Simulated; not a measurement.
# MgGeCu, ωPBEh: a self-consistent calculation at fixed positions

Program: an electronic-structure code (development build), plane waves with its own PAW datasets. The cell is a known structure type with other elements put in, then strained and with its atoms displaced. It was generated, and needn't be a real material.

## Input

Lengths are in Å, energies in eV and positions fractional. Keys for the starting density, mixing and convergence are left out.

```yaml
crystal:
  lattice:
    - [0.001431, 3.03031, 3.027714]
    - [3.030436, -0.002807, 3.031952]
    - [3.027759, 3.031872, -0.000131]
  atoms:
    - { symbol: Mg, position: [0.523971, 0.495232, 0.460389] }
    - { symbol: Ge, position: [0.213615, 0.269908, 0.312032] }
    - { symbol: Cu, position: [0.018329, 0.993563, 0.998716] }
kpoints:
  mp_grid: { grid: [3, 3, 3], shift: [0, 0, 0] }
magnetization:
  spin_polarized: false
scf:
  occupations: { method: gaussian, width: 0.0292 }
hamiltonian:
  pseudopotentials: { kind: paw }
  xc: wpbeh
basis:
  ecutwfc: 420
```

## Result

The hybrid ran on the mesh above. Its free energy and density were then corrected to a 5×5×5 mesh, by adding the change that a PBE run showed between the two meshes.

- Free energy: -12844.5984 eV per cell, -4281.5328 eV per atom (its zero depends on the PAW datasets)
- Valence electrons: 43
- k-points at the start of the run: 14
- Spin: not polarised

Electrons near each atom are the smooth valence density's integral over a sphere (radii in Å: Mg 1.40, Ge 1.40, Cu 1.40). The spheres may overlap, only waves up to 11 Å⁻¹ are summed, and the values aren't ionic charges.

| Atom | Electrons |
|---|---|
| Mg 1 | 9.08 |
| Ge 2 | 13.09 |
| Cu 3 | 18.47 |

Long-wave Fourier components of the smooth valence density, as its integral over the cell times exp(-iG·r), in electrons:

| h k l | d, Å | Re | Im |
|---|---|---|---|
| 0 1 0 | 3.503 | 6.67 | -10.0 |
| 0 0 1 | 3.499 | 4.22 | -11.5 |
| 1 1 1 | 3.498 | 11.0 | 8.06 |
| 1 0 0 | 3.496 | 10.4 | -10.9 |
| 1 0 1 | 3.033 | 12.0 | 0.70 |
| 1 1 0 | 3.030 | 12.0 | -2.97 |
| 0 1 1 | 3.028 | 13.0 | 7.53 |
| 0 1 -1 | 2.145 | 25.3 | 1.08 |
| 1 2 1 | 2.143 | 24.9 | -2.43 |
| 1 -1 0 | 2.143 | 25.0 | -0.29 |
| 1 1 2 | 2.142 | 23.5 | -3.28 |
| 2 1 1 | 2.142 | 25.4 | -2.75 |
| 1 0 -1 | 2.140 | 23.7 | 0.61 |
| 1 -1 1 | 1.829 | 4.80 | -8.64 |

This state isn't known to be the ground state.
